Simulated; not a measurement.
# Tl3Y3Mg3, PBE: a self-consistent calculation at fixed positions

Program: an electronic-structure code (development build), plane waves with its own PAW datasets. The cell matches entry 7222790 of the Crystallography Open Database, at 1.000 times its volume per atom.

## Input

Lengths are in Å, energies in eV and positions fractional. Keys for the starting density, mixing and convergence are left out.

```yaml
crystal:
  lattice:
    - [3.751931, 6.498534, 0.0]
    - [-3.751931, 6.498534, 0.0]
    - [0.0, 0.0, 4.597802]
  atoms:
    - { symbol: Tl, position: [0.3333, 0.3334, 0.5] }
    - { symbol: Tl, position: [0.6667, 0.6666, 0.5] }
    - { symbol: "Y", position: [0.5712, 0.4288, 0.0] }
    - { symbol: "Y", position: [0.4288, 0.0, 0.0] }
    - { symbol: "Y", position: [0.0, 0.5712, 0.0] }
    - { symbol: Tl, position: [0.0, 0.0, 0.0] }
    - { symbol: Mg, position: [0.2442, 0.7558, 0.5] }
    - { symbol: Mg, position: [0.7558, 0.0, 0.5] }
    - { symbol: Mg, position: [0.0, 0.2442, 0.5] }
kpoints:
  mp_grid: { grid: [3, 3, 4], shift: [0.0, 0.0, 0.5] }
magnetization:
  spin_polarized: false
scf:
  occupations: { method: fermi_dirac }
  lower_state_search: "off"
hamiltonian:
  pseudopotentials: { kind: paw }
  xc: pbe
basis:
  ecutwfc: 420
```

## Result

- Free energy: -51653.0924 eV per cell, -5739.2325 eV per atom (its zero depends on the PAW datasets)
- Energy extrapolated to zero smearing: -51653.0570 eV per cell
- Valence electrons: 102
- k-points at the start of the run: 8
- Spin: not polarised

Electrons near each atom are the smooth valence density's integral over a sphere (radii in Å: Tl 1.40, Y 1.40, Mg 1.40). The spheres may overlap, only waves up to 11 Å⁻¹ are summed, and the values aren't ionic charges.

| Atom | Electrons |
|---|---|
| Tl 1 | 11.54 |
| Tl 2 | 11.54 |
| Y 3 | 8.80 |
| Y 4 | 8.80 |
| Y 5 | 8.80 |
| Tl 6 | 11.51 |
| Mg 7 | 8.99 |
| Mg 8 | 8.99 |
| Mg 9 | 8.99 |

Long-wave Fourier components of the smooth valence density, as its integral over the cell times exp(-iG·r), in electrons:

| h k l | d, Å | Re | Im |
|---|---|---|---|
| 0 1 0 | 6.498 | 2.38 | 0.00 |
| 1 1 0 | 6.498 | 2.39 | 0.00 |
| 1 0 0 | 6.498 | 2.39 | 0.00 |
| 0 0 1 | 4.598 | -12.0 | 0.00 |
| 0 1 1 | 3.753 | 3.51 | 0.00 |
| 0 1 -1 | 3.753 | 3.51 | 0.00 |
| 1 0 1 | 3.753 | 3.50 | 0.00 |
| 1 0 -1 | 3.753 | 3.50 | 0.00 |
| 1 1 1 | 3.753 | 3.50 | 0.00 |
| 1 1 -1 | 3.753 | 3.50 | 0.00 |
| 1 2 0 | 3.752 | 10.9 | 4.27 |
| 1 -1 0 | 3.752 | 10.9 | 4.27 |
| 2 1 0 | 3.752 | 10.9 | -4.27 |
| 0 2 0 | 3.249 | 5.39 | 0.00 |

This state isn't known to be the ground state.
